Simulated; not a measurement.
# Ho2Cs2Se6Zn2, PBE: a self-consistent calculation at fixed positions

Program: an electronic-structure code (development build), plane waves with its own PAW datasets. The cell is disordered. It was generated, and needn't be a real material.

## Input

Lengths are in Å, energies in eV and positions fractional. Keys for the starting density, mixing and convergence are left out.

```yaml
crystal:
  lattice:
    - [6.94528, -0.106983, 0.72532]
    - [1.254098, 7.657766, 0.096367]
    - [0.289493, 1.219802, 7.421948]
  atoms:
    - { symbol: Ho, position: [0.860451, 0.773499, 0.642346] }
    - { symbol: Ho, position: [0.494877, 0.86928, 0.013733] }
    - { symbol: Cs, position: [0.359855, 0.384911, 0.015689] }
    - { symbol: Cs, position: [0.505788, 0.20039, 0.538399] }
    - { symbol: Se, position: [0.93811, 0.303723, 0.297564] }
    - { symbol: Se, position: [0.80731, 0.527077, 0.015162] }
    - { symbol: Se, position: [0.067825, 0.763304, 0.079435] }
    - { symbol: Se, position: [0.797442, 0.969093, 0.24129] }
    - { symbol: Se, position: [0.161209, 0.992539, 0.372586] }
    - { symbol: Se, position: [0.120497, 0.005006, 0.78366] }
    - { symbol: Zn, position: [0.999722, 0.356621, 0.742864] }
    - { symbol: Zn, position: [0.136526, 0.530332, 0.410148] }
kpoints:
  mp_grid: { grid: [3, 3, 3], shift: [0.0, 0.5, 0.0] }
magnetization:
  spin_polarized: false
scf:
  occupations: { method: fermi_dirac }
  lower_state_search: "off"
hamiltonian:
  pseudopotentials: { kind: paw }
  xc: pbe
basis:
  ecutwfc: 420
```

## Result

- Free energy: -73431.3650 eV per cell, -6119.2804 eV per atom (its zero depends on the PAW datasets)
- Energy extrapolated to zero smearing: -73430.5735 eV per cell
- Valence electrons: 180
- k-points at the start of the run: 14
- Spin: not polarised

Electrons near each atom are the smooth valence density's integral over a sphere (radii in Å: Ho 1.40, Cs 1.40, Se 1.40, Zn 1.40). The spheres may overlap, only waves up to 11 Å⁻¹ are summed, and the values aren't ionic charges.

| Atom | Electrons |
|---|---|
| Ho 1 | 18.89 |
| Ho 2 | 18.86 |
| Cs 3 | 6.69 |
| Cs 4 | 6.70 |
| Se 5 | 14.87 |
| Se 6 | 14.94 |
| Se 7 | 14.89 |
| Se 8 | 14.91 |
| Se 9 | 14.84 |
| Se 10 | 14.89 |
| Zn 11 | 10.99 |
| Zn 12 | 11.03 |

Long-wave Fourier components of the smooth valence density, as its integral over the cell times exp(-iG·r), in electrons:

| h k l | d, Å | Re | Im |
|---|---|---|---|
| 0 1 0 | 7.576 | 20.8 | 21.0 |
| 0 0 1 | 7.357 | 14.3 | -14.5 |
| 1 0 0 | 6.862 | 55.2 | 5.09 |
| 0 1 1 | 5.763 | -9.17 | 16.7 |
| 1 1 0 | 5.436 | -17.5 | -8.79 |
| 1 0 1 | 5.334 | -17.1 | 4.11 |
| 0 1 -1 | 4.898 | 0.25 | 23.8 |
| 1 1 1 | 4.882 | 4.80 | -31.3 |
| 1 -1 0 | 4.795 | -1.24 | -11.6 |
| 1 0 -1 | 4.753 | -21.3 | 8.49 |
| 1 -1 -1 | 4.058 | -30.5 | -21.2 |
| 1 1 -1 | 3.995 | -9.73 | -5.61 |
| 1 -1 1 | 3.978 | 5.53 | 14.9 |
| 0 2 0 | 3.788 | 13.7 | 38.2 |

This state isn't known to be the ground state.
